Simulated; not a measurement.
# Ga3Mn9N3Zr2Ti2As2, PBE: a self-consistent calculation at fixed positions

Program: an electronic-structure code (development build), plane waves with its own PAW datasets. The cell is a stack of two films. It was generated, and needn't be a real material.

## Input

Lengths are in Å, energies in eV and positions fractional. Keys for the starting density, mixing and convergence are left out.

```yaml
crystal:
  lattice:
    - [3.894267, 0.037526, -0.050756]
    - [0.037526, 3.85488, -0.016627]
    - [-0.256111, -0.083899, 19.224517]
  atoms:
    - { symbol: Ga, position: [0.02688, 0.198739, 0.050841] }
    - { symbol: Ga, position: [0.022575, 0.2455, 0.255126] }
    - { symbol: Ga, position: [0.046497, 0.225621, 0.467016] }
    - { symbol: Mn, position: [0.530405, 0.201927, 0.148004] }
    - { symbol: Mn, position: [0.562571, 0.155461, 0.359163] }
    - { symbol: Mn, position: [0.55768, 0.202053, 0.562864] }
    - { symbol: Mn, position: [0.533768, 0.726867, 0.047338] }
    - { symbol: Mn, position: [0.584397, 0.690841, 0.259281] }
    - { symbol: Mn, position: [0.569605, 0.659074, 0.466352] }
    - { symbol: Mn, position: [0.039804, 0.689796, 0.151041] }
    - { symbol: Mn, position: [0.047103, 0.71714, 0.35522] }
    - { symbol: Mn, position: [0.038871, 0.703408, 0.566937] }
    - { symbol: "N", position: [0.545635, 0.714618, 0.149865] }
    - { symbol: "N", position: [0.549782, 0.729069, 0.367749] }
    - { symbol: "N", position: [0.566365, 0.709113, 0.559645] }
    - { symbol: Zr, position: [0.885196, 0.456903, 0.939728] }
    - { symbol: Zr, position: [0.893251, 0.404331, 0.669951] }
    - { symbol: Ti, position: [0.859388, 0.958342, 0.804501] }
    - { symbol: Ti, position: [0.407426, 0.410314, 0.809051] }
    - { symbol: As, position: [0.395924, 0.950229, 0.7158] }
    - { symbol: As, position: [0.38081, 0.970735, 0.898332] }
kpoints:
  mp_grid: { grid: [5, 5, 1], shift: [0.0, 0.5, 0.0] }
magnetization:
  spin_polarized: false
scf:
  occupations: { method: gaussian, width: 0.0962 }
  lower_state_search: "off"
hamiltonian:
  pseudopotentials: { kind: paw }
  xc: pbe
basis:
  ecutwfc: 420
```

## Result

- Free energy: -70672.3423 eV per cell, -3365.3496 eV per atom (its zero depends on the PAW datasets)
- Energy extrapolated to zero smearing: -70672.2695 eV per cell
- Valence electrons: 267
- k-points at the start of the run: 13
- Spin: not polarised

Electrons near each atom are the smooth valence density's integral over a sphere (radii in Å: Ga 1.40, Mn 1.40, N 1.02, Zr 1.40, Ti 1.40, As 1.40). The spheres may overlap, only waves up to 11 Å⁻¹ are summed, and the values aren't ionic charges.

| Atom | Electrons |
|---|---|
| Ga 1 | 12.31 |
| Ga 2 | 12.17 |
| Ga 3 | 12.16 |
| Mn 4 | 15.05 |
| Mn 5 | 15.37 |
| Mn 6 | 15.17 |
| Mn 7 | 14.62 |
| Mn 8 | 14.73 |
| Mn 9 | 15.32 |
| Mn 10 | 14.99 |
| Mn 11 | 14.97 |
| Mn 12 | 15.21 |
| N 13 | 5.12 |
| N 14 | 5.30 |
| N 15 | 5.19 |
| Zr 16 | 10.15 |
| Zr 17 | 10.20 |
| Ti 18 | 11.25 |
| Ti 19 | 11.27 |
| As 20 | 14.43 |
| As 21 | 14.42 |

Long-wave Fourier components of the smooth valence density, as its integral over the cell times exp(-iG·r), in electrons:

| h k l | d, Å | Re | Im |
|---|---|---|---|
| 0 0 1 | 19.219 | -13.0 | -22.9 |
| 0 0 2 | 9.610 | 2.05 | -4.66 |
| 0 0 3 | 6.406 | -15.8 | -4.72 |
| 0 0 4 | 4.805 | -8.20 | -19.5 |
| 1 0 0 | 3.893 | -20.5 | 10.0 |
| 0 1 0 | 3.854 | 3.56 | 12.3 |
| 0 0 5 | 3.844 | -8.01 | 18.2 |
| 1 0 -1 | 3.835 | -10.3 | -4.08 |
| 1 0 1 | 3.796 | 9.24 | -10.9 |
| 0 1 -1 | 3.785 | -1.86 | -16.0 |
| 0 1 1 | 3.773 | 15.7 | 10.0 |
| 1 0 -2 | 3.641 | 0.34 | 8.62 |
| 0 1 -2 | 3.587 | -9.05 | -8.65 |
| 1 0 2 | 3.575 | 6.16 | -1.57 |

This state isn't known to be the ground state.
